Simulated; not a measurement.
# Pd2RuOsLu, a composed functional: a self-consistent calculation at fixed positions

Program: an electronic-structure code (development build), plane waves with its own PAW datasets. The cell is a crystal's, with a point defect. It was generated, and needn't be a real material.

## Input

Lengths are in Å, energies in eV and positions fractional. Keys for the starting density, mixing and convergence are left out.

```yaml
crystal:
  lattice:
    - [8.8e-05, 4.144711, -0.011638]
    - [4.100347, 8.8e-05, 0.005776]
    - [2.04326, 2.086417, -5.012985]
  atoms:
    - { symbol: Pd, position: [0.756224, 0.208547, 0.52429] }
    - { symbol: Pd, position: [0.182831, 0.7489, 0.500816] }
    - { symbol: Ru, position: [0.316356, 0.375319, 0.273945] }
    - { symbol: Os, position: [0.543966, 0.608524, 0.779543] }
    - { symbol: Lu, position: [0.052546, 0.034703, 0.954305] }
kpoints:
  mp_grid: { grid: [5, 5, 4], shift: [0.0, 0.0, 0.0] }
magnetization:
  spin_polarized: false
scf:
  occupations: { method: fermi_dirac }
  lower_state_search: "off"
hamiltonian:
  pseudopotentials: { kind: paw }
  xc: { exchange: r2scan, correlation: pbe }
basis:
  ecutwfc: 500
```

## Result

- Free energy: -45994.9215 eV per cell, -9198.9843 eV per atom (its zero depends on the PAW datasets)
- Energy extrapolated to zero smearing: -45994.8534 eV per cell
- Valence electrons: 93
- k-points at the start of the run: 51
- Spin: not polarised

Electrons near each atom are the smooth valence density's integral over a sphere (radii in Å: Pd 1.40, Ru 1.40, Os 1.40, Lu 1.40). The spheres may overlap, only waves up to 11 Å⁻¹ are summed, and the values aren't ionic charges.

| Atom | Electrons |
|---|---|
| Pd 1 | 18.03 |
| Pd 2 | 17.95 |
| Ru 3 | 15.72 |
| Os 4 | 15.22 |
| Lu 5 | 22.90 |

Long-wave Fourier components of the smooth valence density, as its integral over the cell times exp(-iG·r), in electrons:

| h k l | d, Å | Re | Im |
|---|---|---|---|
| 0 0 1 | 5.010 | -9.35 | 8.10 |
| 1 0 1 | 3.837 | -3.52 | -5.59 |
| 1 0 0 | 3.822 | 8.95 | -12.8 |
| 0 1 0 | 3.799 | 5.41 | -4.86 |
| 0 1 1 | 3.791 | 2.50 | 3.36 |
| 1 1 1 | 2.915 | 11.7 | -4.13 |
| 1 -1 0 | 2.915 | 12.3 | 3.78 |
| 1 0 2 | 2.608 | 34.5 | 5.69 |
| 1 0 -1 | 2.594 | 18.4 | -4.50 |
| 0 1 -1 | 2.593 | 20.0 | -6.63 |
| 0 1 2 | 2.586 | 25.3 | 2.69 |
| 1 -1 1 | 2.526 | 33.3 | 1.68 |
| 1 1 2 | 2.522 | 33.0 | 2.77 |
| 1 1 0 | 2.517 | 33.1 | -0.21 |

This state isn't known to be the ground state.
